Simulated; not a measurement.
# F6VHf, r2SCAN +U: a self-consistent calculation at fixed positions

Program: an electronic-structure code (development build), plane waves with its own PAW datasets. The cell matches entry 1532184 of the Crystallography Open Database, at 0.990 times its volume per atom.

## Input

Lengths are in Å, energies in eV and positions fractional. Keys for the starting density, mixing and convergence are left out.

```yaml
crystal:
  lattice:
    - [0.0, 4.00719682, 4.00719682]
    - [4.00719682, 0.0, 4.00719682]
    - [4.00719682, 4.00719682, 0.0]
  atoms:
    - { symbol: F, position: [0.24491, 0.24491, 0.75509] }
    - { symbol: F, position: [0.75509, 0.75509, 0.24491] }
    - { symbol: F, position: [0.75509, 0.24491, 0.24491] }
    - { symbol: F, position: [0.24491, 0.75509, 0.75509] }
    - { symbol: F, position: [0.24491, 0.75509, 0.24491] }
    - { symbol: F, position: [0.75509, 0.24491, 0.75509] }
    - { symbol: V, position: [0.5, 0.5, 0.5] }
    - { symbol: Hf, position: [0.0, 0.0, 0.0] }
kpoints:
  mp_grid: { grid: [4, 4, 4], shift: [0.0, 0.0, 0.0] }
magnetization:
  spin_polarized: true
scf:
  occupations: { method: fermi_dirac }
hamiltonian:
  pseudopotentials: { kind: paw }
  xc: r2scan
  hubbard:
    projectors: all-electron-ortho-atomic
    sites: [{ species: V, l: d, u_eff: 3.82 }]
basis:
  ecutwfc: 500
```

## Result

- Free energy: -23519.7735 eV per cell, -2939.9717 eV per atom (its zero depends on the PAW datasets)
- Energy extrapolated to zero smearing: -23519.7735 eV per cell
- Valence electrons: 81
- k-points at the start of the run: 8
- Spin: collinear
- Total spin moment of the cell: about 3.0 μB

Electrons near each atom are the smooth valence density's integral over a sphere (radii in Å: F 0.96, V 1.40, Hf 1.40). The spheres may overlap, only waves up to 11 Å⁻¹ are summed, and the values aren't ionic charges. The spin moments are the program's own, from other spheres that don't overlap.

| Atom | Electrons | Spin moment, μB |
|---|---|---|
| F 1 | 6.82 | 0.01 |
| F 2 | 6.82 | 0.01 |
| F 3 | 6.82 | 0.01 |
| F 4 | 6.82 | 0.01 |
| F 5 | 6.82 | 0.01 |
| F 6 | 6.82 | 0.01 |
| V 7 | 12.31 | 2.27 |
| Hf 8 | 24.74 | 0.01 |

Eigenvalues of the Hubbard occupation matrices (spin up; spin down):

- V 7 3d: 0.09 0.09 0.99 0.99 0.99; 0.03 0.03 0.03 0.08 0.08

Long-wave Fourier components of the smooth valence density, as its integral over the cell times exp(-iG·r), in electrons:

| h k l | d, Å | Re | Im |
|---|---|---|---|
| 0 0 1 | 4.627 | 12.0 | 0.00 |
| 0 1 0 | 4.627 | 12.0 | 0.00 |
| 1 0 0 | 4.627 | 12.0 | 0.00 |
| 1 1 1 | 4.627 | 12.0 | 0.00 |
| 0 1 1 | 4.007 | 42.1 | 0.00 |
| 1 0 1 | 4.007 | 42.1 | 0.00 |
| 1 1 0 | 4.007 | 42.1 | 0.00 |
| 0 1 -1 | 2.833 | 14.1 | 0.00 |
| 1 0 -1 | 2.833 | 14.1 | 0.00 |
| 1 1 2 | 2.833 | 14.1 | 0.00 |
| 1 2 1 | 2.833 | 14.1 | 0.00 |
| 1 -1 0 | 2.833 | 14.1 | 0.00 |
| 2 1 1 | 2.833 | 14.1 | 0.00 |
| 0 1 2 | 2.416 | 7.38 | 0.00 |

This state isn't known to be the ground state.
